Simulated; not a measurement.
# Ga6Nb2, r2SCAN: a self-consistent calculation at fixed positions

Program: an electronic-structure code (development build), plane waves with its own PAW datasets. The cell is strained, with displaced atoms. It was generated, and needn't be a real material.

## Input

Lengths are in Å, energies in eV and positions fractional. Keys for the starting density, mixing and convergence are left out.

```yaml
crystal:
  lattice:
    - [-1.876196, 1.879041, 4.332184]
    - [3.760055, 0.006358, 0.000569]
    - [1.888912, 5.660412, -4.336791]
  atoms:
    - { symbol: Ga, position: [0.220061, 0.524403, 0.247145] }
    - { symbol: Ga, position: [0.766875, 0.555366, 0.748163] }
    - { symbol: Ga, position: [0.107302, 0.230928, 0.617515] }
    - { symbol: Ga, position: [0.615989, 0.286221, 0.126922] }
    - { symbol: Ga, position: [0.376354, 0.705161, 0.874674] }
    - { symbol: Ga, position: [0.869954, 0.740125, 0.359385] }
    - { symbol: Nb, position: [0.001541, 0.998426, 0.996333] }
    - { symbol: Nb, position: [0.51506, 0.971149, 0.510053] }
kpoints:
  mp_grid: { grid: [4, 5, 3], shift: [0.5, 0.5, 0.0] }
magnetization:
  spin_polarized: false
scf:
  occupations: { method: fermi_dirac, width: 0.0851 }
  lower_state_search: "off"
hamiltonian:
  pseudopotentials: { kind: paw }
  xc: r2scan
basis:
  ecutwfc: 500
```

## Result

- Free energy: -31870.6306 eV per cell, -3983.8288 eV per atom (its zero depends on the PAW datasets)
- Energy extrapolated to zero smearing: -31870.6182 eV per cell
- Valence electrons: 104
- k-points at the start of the run: 30
- Spin: not polarised

Electrons near each atom are the smooth valence density's integral over a sphere (radii in Å: Ga 1.40, Nb 1.40). The spheres may overlap, only waves up to 11 Å⁻¹ are summed, and the values aren't ionic charges.

| Atom | Electrons |
|---|---|
| Ga 1 | 12.34 |
| Ga 2 | 12.48 |
| Ga 3 | 12.30 |
| Ga 4 | 12.31 |
| Ga 5 | 12.30 |
| Ga 6 | 12.32 |
| Nb 7 | 11.51 |
| Nb 8 | 11.46 |

Long-wave Fourier components of the smooth valence density, as the integral over the cell of the density times exp(-iG·r), in electrons:

| h k l | d, Å | Re | Im |
|---|---|---|---|
| 0 0 1 | 6.917 | 0.46 | -0.28 |
| 1 0 0 | 4.583 | 3.28 | 1.73 |
| 1 0 -1 | 4.334 | -2.96 | -0.65 |
| 0 0 2 | 3.458 | -5.09 | -1.37 |
| 1 0 1 | 3.455 | -4.40 | -2.30 |
| 0 1 0 | 3.450 | -7.59 | 6.29 |
| 1 -1 -1 | 3.449 | 3.17 | -7.44 |
| 0 1 1 | 3.307 | -5.07 | 1.63 |
| 1 -1 0 | 3.298 | 3.64 | 1.43 |
| 1 0 -2 | 3.151 | -3.25 | -1.96 |
| 1 -1 -2 | 2.911 | 3.44 | 3.10 |
| 0 1 -1 | 2.906 | -2.34 | -2.09 |
| 0 1 2 | 2.667 | -4.68 | -7.32 |
| 1 -1 1 | 2.658 | -5.75 | 2.37 |

This state isn't known to be the ground state.
